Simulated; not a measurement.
# BaMg2LiSi2, r2SCAN: a self-consistent calculation at fixed positions

Program: an electronic-structure code (development build), plane waves with its own PAW datasets. The cell is a crystal's, with a point defect. It was generated, and needn't be a real material.

## Input

Lengths are in Å, energies in eV and positions fractional. Keys for the starting density, mixing and convergence are left out.

```yaml
crystal:
  lattice:
    - [2.416438, 4.004061, 0.037342]
    - [-2.313297, 3.944512, 0.053108]
    - [-2.377584, 1.394043, 8.571894]
  atoms:
    - { symbol: Ba, position: [0.962098, 0.053545, 0.998875] }
    - { symbol: Mg, position: [0.878647, 0.24698, 0.600677] }
    - { symbol: Mg, position: [0.126692, 0.731906, 0.398953] }
    - { symbol: Li, position: [0.53123, 0.878025, 0.695902] }
    - { symbol: Si, position: [0.77778, 0.456508, 0.268327] }
    - { symbol: Si, position: [0.243417, 0.495429, 0.734148] }
kpoints:
  mp_grid: { grid: [5, 5, 2], shift: [0.5, 0.5, 0.0] }
magnetization:
  spin_polarized: false
scf:
  occupations: { method: fermi_dirac }
  lower_state_search: "off"
hamiltonian:
  pseudopotentials: { kind: paw }
  xc: r2scan
basis:
  ecutwfc: 500
```

## Result

- Free energy: -11301.4639 eV per cell, -1883.5773 eV per atom (its zero depends on the PAW datasets)
- Energy extrapolated to zero smearing: -11301.4165 eV per cell
- Valence electrons: 41
- k-points at the start of the run: 26
- Spin: not polarised

Electrons near each atom are the smooth valence density's integral over a sphere (radii in Å: Ba 1.40, Mg 1.40, Li 1.40, Si 1.40). The spheres may overlap, only waves up to 11 Å⁻¹ are summed, and the values aren't ionic charges.

| Atom | Electrons |
|---|---|
| Ba 1 | 7.35 |
| Mg 2 | 8.90 |
| Mg 3 | 8.83 |
| Li 4 | 2.74 |
| Si 5 | 3.00 |
| Si 6 | 3.17 |

Long-wave Fourier components of the smooth valence density, as its integral over the cell times exp(-iG·r), in electrons:

| h k l | d, Å | Re | Im |
|---|---|---|---|
| 0 0 1 | 8.547 | -8.34 | 2.62 |
| 0 0 2 | 4.274 | 4.14 | -1.24 |
| 1 0 0 | 4.062 | 14.8 | 1.37 |
| 0 1 1 | 3.981 | 12.9 | -0.12 |
| 1 1 0 | 3.912 | 13.8 | -1.07 |
| 1 0 -1 | 3.907 | -0.52 | 3.23 |
| 1 1 1 | 3.820 | 1.20 | -2.05 |
| 0 1 0 | 3.815 | 1.67 | -0.85 |
| 1 0 1 | 3.469 | -7.29 | -0.89 |
| 0 1 2 | 3.432 | -7.61 | -3.79 |
| 1 1 -1 | 3.342 | -8.00 | 1.00 |
| 1 0 -2 | 3.198 | -1.43 | -0.41 |
| 1 1 2 | 3.176 | -2.53 | 1.05 |
| 0 1 -1 | 3.136 | -3.16 | -3.29 |

This state isn't known to be the ground state.
